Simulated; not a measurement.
# GeCdLi2, r2SCAN: a self-consistent calculation at fixed positions

Program: an electronic-structure code (development build), plane waves with its own PAW datasets. The cell is a known structure type with other elements put in, at an estimated volume, with no exact symmetry. It was generated, and needn't be a real material.

## Input

Lengths are in Å, energies in eV and positions fractional. Keys for the starting density, mixing and convergence are left out.

```yaml
crystal:
  lattice:
    - [-0.12961084, 3.2120243, 3.35624676]
    - [3.2106073, -0.0307717, 3.25740661]
    - [3.20449972, 3.10707758, -0.02466412]
  atoms:
    - { symbol: Ge, position: [0.510149, 0.47857, 0.490761] }
    - { symbol: Cd, position: [0.009616, 0.009808, 0.99585] }
    - { symbol: Li, position: [0.238422, 0.250859, 0.264193] }
    - { symbol: Li, position: [0.759489, 0.718058, 0.756702] }
kpoints:
  mp_grid: { grid: [5, 5, 5], shift: [0.5, 0.5, 0.0] }
magnetization:
  spin_polarized: false
scf:
  occupations: { method: fermi_dirac }
  lower_state_search: "off"
hamiltonian:
  pseudopotentials: { kind: paw }
  xc: r2scan
basis:
  ecutwfc: 500
```

## Result

- Free energy: -12982.2986 eV per cell, -3245.5747 eV per atom (its zero depends on the PAW datasets)
- Energy extrapolated to zero smearing: -12982.2788 eV per cell
- Valence electrons: 40
- k-points at the start of the run: 63
- Spin: not polarised

Electrons near each atom are the smooth valence density's integral over a sphere (radii in Å: Ge 1.40, Cd 1.40, Li 1.40). The spheres may overlap, only waves up to 11 Å⁻¹ are summed, and the values aren't ionic charges.

| Atom | Electrons |
|---|---|
| Ge 1 | 12.76 |
| Cd 2 | 18.73 |
| Li 3 | 2.77 |
| Li 4 | 2.78 |

Long-wave Fourier components of the smooth valence density, as its integral over the cell times exp(-iG·r), in electrons:

| h k l | d, Å | Re | Im |
|---|---|---|---|
| 1 0 0 | 3.885 | 4.77 | -0.23 |
| 0 1 0 | 3.735 | 4.03 | -2.45 |
| 0 0 1 | 3.719 | 4.31 | -0.22 |
| 1 1 1 | 3.685 | 4.66 | -2.83 |
| 1 1 0 | 3.317 | 20.5 | -1.44 |
| 0 1 1 | 3.268 | 20.3 | 1.32 |
| 1 0 1 | 3.172 | 20.1 | -0.30 |
| 1 0 -1 | 2.372 | 22.5 | -1.73 |
| 1 -1 0 | 2.325 | 22.0 | -1.87 |
| 2 1 1 | 2.318 | 22.0 | -1.03 |
| 1 2 1 | 2.286 | 21.4 | 0.82 |
| 0 1 -1 | 2.268 | 21.6 | 0.18 |
| 1 1 2 | 2.231 | 21.3 | 0.65 |
| 2 1 0 | 2.030 | 1.87 | -1.77 |

This state isn't known to be the ground state.
